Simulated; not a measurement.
# Bi2K2F12, PBE: a self-consistent calculation at fixed positions

Program: an electronic-structure code (development build), plane waves with its own PAW datasets. The cell is a slab in vacuum. It was generated, and needn't be a real material.

## Input

Lengths are in Å, energies in eV and positions fractional. Keys for the starting density, mixing and convergence are left out.

```yaml
crystal:
  lattice:
    - [5.323072, 0.0, 0.0]
    - [0.069197, 10.118185, 0.0]
    - [0.0, 0.0, 15.5811]
  atoms:
    - { symbol: Bi, position: [0.02069, 0.250652, 0.265298] }
    - { symbol: Bi, position: [0.997446, 0.747649, 0.266932] }
    - { symbol: K, position: [0.494345, 0.000647, 0.100283] }
    - { symbol: K, position: [0.517412, 0.493004, 0.099952] }
    - { symbol: F, position: [0.705385, 0.247101, 0.037483] }
    - { symbol: F, position: [0.73241, 0.746715, 0.169853] }
    - { symbol: F, position: [0.299469, 0.244847, 0.168172] }
    - { symbol: F, position: [0.291701, 0.741053, 0.027473] }
    - { symbol: F, position: [0.128808, 0.117908, 0.023478] }
    - { symbol: F, position: [0.737166, 0.886376, 0.312719] }
    - { symbol: F, position: [0.856087, 0.10141, 0.173856] }
    - { symbol: F, position: [0.291974, 0.881595, 0.218988] }
    - { symbol: F, position: [0.139925, 0.601338, 0.178272] }
    - { symbol: F, position: [0.732563, 0.392712, 0.218127] }
    - { symbol: F, position: [0.866136, 0.611089, 0.025537] }
    - { symbol: F, position: [0.277878, 0.396175, 0.314217] }
kpoints:
  mp_grid: { grid: [4, 2, 1], shift: [0.0, 0.0, 0.0] }
magnetization:
  spin_polarized: false
scf:
  occupations: { method: fermi_dirac }
  lower_state_search: "off"
hamiltonian:
  pseudopotentials: { kind: paw }
  xc: pbe
basis:
  ecutwfc: 420
```

## Result

- Free energy: -37560.4309 eV per cell, -2347.5269 eV per atom (its zero depends on the PAW datasets)
- Energy extrapolated to zero smearing: -37559.9770 eV per cell
- Valence electrons: 132
- k-points at the start of the run: 6
- Spin: not polarised

Electrons near each atom are the smooth valence density's integral over a sphere (radii in Å: Bi 1.40, K 1.40, F 0.96). The spheres may overlap, only waves up to 11 Å⁻¹ are summed, and the values aren't ionic charges.

| Atom | Electrons |
|---|---|
| Bi 1 | 12.59 |
| Bi 2 | 12.71 |
| K 3 | 7.84 |
| K 4 | 7.85 |
| F 5 | 6.38 |
| F 6 | 6.64 |
| F 7 | 6.63 |
| F 8 | 6.37 |
| F 9 | 6.37 |
| F 10 | 6.63 |
| F 11 | 6.58 |
| F 12 | 6.62 |
| F 13 | 6.61 |
| F 14 | 6.63 |
| F 15 | 6.38 |
| F 16 | 6.62 |

Long-wave Fourier components of the smooth valence density, as its integral over the cell times exp(-iG·r), in electrons:

| h k l | d, Å | Re | Im |
|---|---|---|---|
| 0 0 1 | 15.581 | 49.1 | -94.9 |
| 0 1 0 | 10.118 | -1.23 | 0.07 |
| 0 1 1 | 8.486 | -0.05 | 0.10 |
| 0 1 -1 | 8.486 | -0.29 | -1.71 |
| 0 0 2 | 7.791 | -32.8 | -37.5 |
| 0 1 2 | 6.173 | -1.21 | -1.06 |
| 0 1 -2 | 6.173 | 2.00 | -0.73 |
| 1 0 0 | 5.323 | 15.3 | -0.03 |
| 0 0 3 | 5.194 | 3.42 | 13.8 |
| 0 2 0 | 5.059 | -24.2 | -0.80 |
| 1 0 1 | 5.037 | -5.53 | -14.7 |
| 1 0 -1 | 5.037 | -5.64 | 16.5 |
| 0 2 1 | 4.812 | 7.71 | -1.88 |
| 0 2 -1 | 4.812 | -13.5 | -40.8 |

This state isn't known to be the ground state.
